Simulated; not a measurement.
# As2Mn2O7, r2SCAN +U: a self-consistent calculation at fixed positions

Program: an electronic-structure code (development build), plane waves with its own PAW datasets. The cell matches entry 2104871 of the Crystallography Open Database, at 1.046 times its volume per atom.

## Input

Lengths are in Å, energies in eV and positions fractional. Keys for the starting density, mixing and convergence are left out.

```yaml
crystal:
  lattice:
    - [3.42401221, 4.44465759, 0.0]
    - [3.42401221, -4.44465759, 0.0]
    - [1.07331468, 0.0, -4.75376995]
  atoms:
    - { symbol: As, position: [0.77188, 0.77188, 0.4066] }
    - { symbol: As, position: [0.22812, 0.22812, 0.5934] }
    - { symbol: Mn, position: [0.69269, 0.30731, 0.0], spin: 4.5 }
    - { symbol: Mn, position: [0.30731, 0.69269, 0.0], spin: 4.5 }
    - { symbol: O, position: [0.6069, 0.6069, 0.7208] }
    - { symbol: O, position: [0.3931, 0.3931, 0.2792] }
    - { symbol: O, position: [0.0, 0.0, 0.5] }
    - { symbol: O, position: [0.6086, 0.926, 0.2164] }
    - { symbol: O, position: [0.074, 0.3914, 0.7836] }
    - { symbol: O, position: [0.3914, 0.074, 0.7836] }
    - { symbol: O, position: [0.926, 0.6086, 0.2164] }
kpoints:
  mp_grid: { grid: [4, 4, 4], shift: [0.5, 0.5, 0.0] }
magnetization:
  spin_polarized: true
scf:
  occupations: { method: fermi_dirac, width: 0.077 }
hamiltonian:
  pseudopotentials: { kind: paw }
  xc: r2scan
  hubbard:
    projectors: all-electron-ortho-atomic
    sites: [{ species: Mn, l: d, u_eff: 4.85 }]
basis:
  ecutwfc: 500
```

## Result

- Free energy: -21515.9088 eV per cell, -1955.9917 eV per atom (its zero depends on the PAW datasets)
- Energy extrapolated to zero smearing: -21515.9088 eV per cell
- Valence electrons: 102
- k-points at the start of the run: 22
- Spin: collinear
- Total spin moment of the cell: about 10.0 μB

Electrons near each atom are the smooth valence density's integral over a sphere (radii in Å: As 1.40, Mn 1.40, O 0.95). The spheres may overlap, only waves up to 11 Å⁻¹ are summed, and the values aren't ionic charges. The spin moments are the program's own, from other spheres that don't overlap.

| Atom | Electrons | Spin moment, μB |
|---|---|---|
| As 1 | 16.58 | 0.01 |
| As 2 | 16.58 | 0.01 |
| Mn 3 | 13.87 | 4.32 |
| Mn 4 | 13.87 | 4.32 |
| O 5 | 5.83 | 0.02 |
| O 6 | 5.83 | 0.02 |
| O 7 | 5.95 | 0.01 |
| O 8 | 5.81 | 0.02 |
| O 9 | 5.81 | 0.02 |
| O 10 | 5.81 | 0.02 |
| O 11 | 5.81 | 0.02 |

Long-wave Fourier components of the smooth valence density, as its integral over the cell times exp(-iG·r), in electrons:

| h k l | d, Å | Re | Im |
|---|---|---|---|
| 0 1 0 | 5.340 | -7.51 | 0.00 |
| 1 0 0 | 5.340 | -7.51 | 0.00 |
| 0 0 1 | 4.754 | 1.91 | 0.00 |
| 1 -1 0 | 4.445 | 12.5 | 0.00 |
| 0 1 1 | 3.909 | 2.72 | 0.00 |
| 1 0 1 | 3.909 | 2.72 | 0.00 |
| 1 1 0 | 3.340 | -10.1 | 0.00 |
| 0 1 -1 | 3.276 | -28.5 | 0.00 |
| 1 0 -1 | 3.276 | -28.5 | 0.00 |
| 1 -1 1 | 3.247 | -41.0 | 0.00 |
| 1 -1 -1 | 3.247 | -41.0 | 0.00 |
| 1 1 1 | 3.069 | 43.6 | 0.00 |
| 1 -2 0 | 2.709 | 15.4 | 0.00 |
| 2 -1 0 | 2.709 | 15.4 | 0.00 |

This state isn't known to be the ground state.
